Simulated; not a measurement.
# Si4Mg, PBE: a self-consistent calculation at fixed positions

Program: an electronic-structure code (development build), plane waves with its own PAW datasets. The cell is a known structure type with other elements put in, at an estimated volume. It was generated, and needn't be a real material.

## Input

Lengths are in Å, energies in eV and positions fractional. Keys for the starting density, mixing and convergence are left out.

```yaml
crystal:
  lattice:
    - [1.454468, 3.370813, 3.116874]
    - [1.454468, -3.370813, 3.116874]
    - [2.001762, 0.0, -3.116874]
  atoms:
    - { symbol: Si, position: [0.5427, 0.8569, 0.2029] }
    - { symbol: Si, position: [0.1431, 0.4573, 0.7971] }
    - { symbol: Si, position: [0.4573, 0.1431, 0.7971] }
    - { symbol: Si, position: [0.8569, 0.5427, 0.2029] }
    - { symbol: Mg, position: [0.0, 0.0, 0.0] }
kpoints:
  mp_grid: { grid: [4, 4, 6], shift: [0.0, 0.0, 0.0] }
magnetization:
  spin_polarized: false
scf:
  occupations: { method: gaussian, width: 0.148 }
  lower_state_search: "off"
hamiltonian:
  pseudopotentials: { kind: paw }
  xc: pbe
basis:
  ecutwfc: 420
```

## Result

- Free energy: -4464.2773 eV per cell, -892.8555 eV per atom (its zero depends on the PAW datasets)
- Energy extrapolated to zero smearing: -4464.2671 eV per cell
- Valence electrons: 26
- k-points at the start of the run: 34
- Spin: not polarised

Electrons near each atom are the smooth valence density's integral over a sphere (radii in Å: Si 1.40, Mg 1.40). The spheres may overlap, only waves up to 11 Å⁻¹ are summed, and the values aren't ionic charges.

| Atom | Electrons |
|---|---|
| Si 1 | 4.02 |
| Si 2 | 4.02 |
| Si 3 | 4.02 |
| Si 4 | 4.02 |
| Mg 5 | 9.44 |

Long-wave Fourier components of the smooth valence density, as its integral over the cell times exp(-iG·r), in electrons:

| h k l | d, Å | Re | Im |
|---|---|---|---|
| 0 1 0 | 4.404 | 6.68 | 0.00 |
| 1 0 0 | 4.404 | 6.68 | 0.00 |
| 1 -1 0 | 3.371 | 5.11 | 0.00 |
| 0 1 -1 | 3.247 | 4.33 | 0.00 |
| 1 0 -1 | 3.247 | 4.33 | 0.00 |
| 0 0 1 | 3.132 | 8.74 | 0.00 |
| 1 1 -1 | 3.117 | 8.90 | 0.00 |
| 1 1 0 | 2.908 | 3.74 | 0.00 |
| 1 -1 1 | 2.294 | 6.00 | 0.00 |
| 1 -1 -1 | 2.294 | 6.00 | 0.00 |
| 0 2 -1 | 2.288 | 5.97 | 0.00 |
| 2 0 -1 | 2.288 | 5.97 | 0.00 |
| 0 2 0 | 2.202 | 6.29 | 0.00 |
| 2 0 0 | 2.202 | 6.29 | 0.00 |

This state isn't known to be the ground state.
